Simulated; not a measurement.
# Eu2Cr2O8, PBE: a self-consistent calculation at fixed positions

Program: an electronic-structure code (development build), plane waves with its own PAW datasets. The cell matches entry 1008135 of the Crystallography Open Database, at 1.006 times its volume per atom.

## Input

Lengths are in Å, energies in eV and positions fractional. Keys for the starting density, mixing and convergence are left out.

```yaml
crystal:
  lattice:
    - [-3.618881, 3.618881, 3.171468]
    - [3.618881, -3.618881, 3.171468]
    - [3.618881, 3.618881, -3.171468]
  atoms:
    - { symbol: Eu, position: [0.0, 0.0, 0.0] }
    - { symbol: Eu, position: [0.75, 0.25, 0.5] }
    - { symbol: Cr, position: [0.5, 0.5, 0.0] }
    - { symbol: Cr, position: [0.25, 0.75, 0.5] }
    - { symbol: O, position: [0.514, 0.332, 0.182] }
    - { symbol: O, position: [0.082, 0.4, 0.318] }
    - { symbol: O, position: [0.15, 0.332, 0.818] }
    - { symbol: O, position: [0.082, 0.764, 0.682] }
    - { symbol: O, position: [0.236, 0.918, 0.318] }
    - { symbol: O, position: [0.668, 0.486, 0.818] }
    - { symbol: O, position: [0.6, 0.918, 0.682] }
    - { symbol: O, position: [0.668, 0.85, 0.182] }
kpoints:
  mp_grid: { grid: [4, 4, 4], shift: [0.0, 0.0, 0.0] }
magnetization:
  spin_polarized: false
scf:
  occupations: { method: fermi_dirac }
  lower_state_search: "off"
hamiltonian:
  pseudopotentials: { kind: paw }
  xc: pbe
basis:
  ecutwfc: 420
```

## Result

- Free energy: -28825.5956 eV per cell, -2402.1330 eV per atom (its zero depends on the PAW datasets)
- Energy extrapolated to zero smearing: -28824.7727 eV per cell
- Valence electrons: 110
- k-points at the start of the run: 13
- Spin: not polarised

Electrons near each atom are the smooth valence density's integral over a sphere (radii in Å: Eu 1.40, Cr 1.40, O 0.95). The spheres may overlap, only waves up to 11 Å⁻¹ are summed, and the values aren't ionic charges.

| Atom | Electrons |
|---|---|
| Eu 1 | 14.75 |
| Eu 2 | 14.75 |
| Cr 3 | 16.16 |
| Cr 4 | 16.16 |
| O 5 | 5.70 |
| O 6 | 5.70 |
| O 7 | 5.70 |
| O 8 | 5.70 |
| O 9 | 5.70 |
| O 10 | 5.70 |
| O 11 | 5.70 |
| O 12 | 5.70 |

Long-wave Fourier components of the smooth valence density, as its integral over the cell times exp(-iG·r), in electrons:

| h k l | d, Å | Re | Im |
|---|---|---|---|
| 0 1 -1 | 4.770 | -0.51 | -0.51 |
| 1 0 0 | 4.770 | -0.51 | -0.51 |
| 0 1 0 | 4.770 | -0.51 | 0.51 |
| 1 0 -1 | 4.770 | -0.51 | 0.51 |
| 1 -1 1 | 3.619 | 49.3 | 0.00 |
| 1 -1 -1 | 3.619 | 49.3 | 0.00 |
| 0 1 1 | 2.883 | -6.75 | -6.75 |
| 0 1 -2 | 2.883 | -6.75 | 6.75 |
| 1 0 1 | 2.883 | -6.75 | 6.75 |
| 1 0 -2 | 2.883 | -6.75 | -6.75 |
| 1 -2 1 | 2.883 | -6.75 | -6.75 |
| 2 -1 0 | 2.883 | -6.75 | 6.75 |
| 1 -2 0 | 2.883 | -6.75 | 6.75 |
| 2 -1 -1 | 2.883 | -6.75 | -6.75 |

This state isn't known to be the ground state.
